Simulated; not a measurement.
# Sn2Zn2Na4, a composed functional: a self-consistent calculation at fixed positions

Program: an electronic-structure code (development build), plane waves with its own PAW datasets. The cell is a known structure type with other elements put in, then strained and with its atoms displaced. It was generated, and needn't be a real material.

## Input

Lengths are in Å, energies in eV and positions fractional. Keys for the starting density, mixing and convergence are left out.

```yaml
crystal:
  lattice:
    - [4.699518, 3.706818, 0.000756]
    - [4.779667, -3.806113, -0.044759]
    - [0.02633, -0.03374, -5.483816]
  atoms:
    - { symbol: Sn, position: [0.797001, 0.19861, 0.78524] }
    - { symbol: Sn, position: [0.2375, 0.7429, 0.236797] }
    - { symbol: Zn, position: [0.512825, 0.49837, 0.003051] }
    - { symbol: Zn, position: [0.496404, 0.509883, 0.498761] }
    - { symbol: Na, position: [0.37316, 0.996339, 0.762659] }
    - { symbol: Na, position: [0.699951, 0.991229, 0.216152] }
    - { symbol: Na, position: [0.054003, 0.330194, 0.210948] }
    - { symbol: Na, position: [0.943751, 0.721272, 0.749388] }
kpoints:
  mp_grid: { grid: [3, 3, 4], shift: [0.5, 0.5, 0.0] }
magnetization:
  spin_polarized: false
scf:
  occupations: { method: fermi_dirac }
  lower_state_search: "off"
hamiltonian:
  pseudopotentials: { kind: paw }
  xc: { exchange: r2scan, correlation: pbe }
basis:
  ecutwfc: 500
```

## Result

- Free energy: -24681.6110 eV per cell, -3085.2014 eV per atom (its zero depends on the PAW datasets)
- Energy extrapolated to zero smearing: -24681.5961 eV per cell
- Valence electrons: 88
- k-points at the start of the run: 19
- Spin: not polarised

Electrons near each atom are the smooth valence density's integral over a sphere (radii in Å: Sn 1.40, Zn 1.40, Na 1.40). The spheres may overlap, only waves up to 11 Å⁻¹ are summed, and the values aren't ionic charges.

| Atom | Electrons |
|---|---|
| Sn 1 | 12.39 |
| Sn 2 | 12.52 |
| Zn 3 | 11.43 |
| Zn 4 | 11.31 |
| Na 5 | 8.28 |
| Na 6 | 8.31 |
| Na 7 | 8.27 |
| Na 8 | 8.27 |

Long-wave Fourier components of the smooth valence density, as its integral over the cell times exp(-iG·r), in electrons:

| h k l | d, Å | Re | Im |
|---|---|---|---|
| 0 1 0 | 5.948 | -7.44 | 2.63 |
| 1 0 0 | 5.827 | -9.95 | 2.16 |
| 0 0 1 | 5.483 | 7.78 | -0.12 |
| 1 1 0 | 4.739 | 24.9 | 3.61 |
| 0 1 1 | 4.063 | 8.36 | 2.70 |
| 0 1 -1 | 4.001 | -4.40 | -9.63 |
| 1 0 -1 | 4.001 | 13.9 | 3.14 |
| 1 0 1 | 3.986 | -10.9 | 2.39 |
| 1 -1 0 | 3.756 | -6.09 | 7.27 |
| 1 1 1 | 3.602 | 2.49 | -1.52 |
| 1 1 -1 | 3.569 | -1.19 | 0.90 |
| 1 -1 -1 | 3.116 | -22.4 | 1.60 |
| 1 -1 1 | 3.081 | 15.8 | 2.73 |
| 0 2 0 | 2.974 | 5.72 | -2.15 |

This state isn't known to be the ground state.
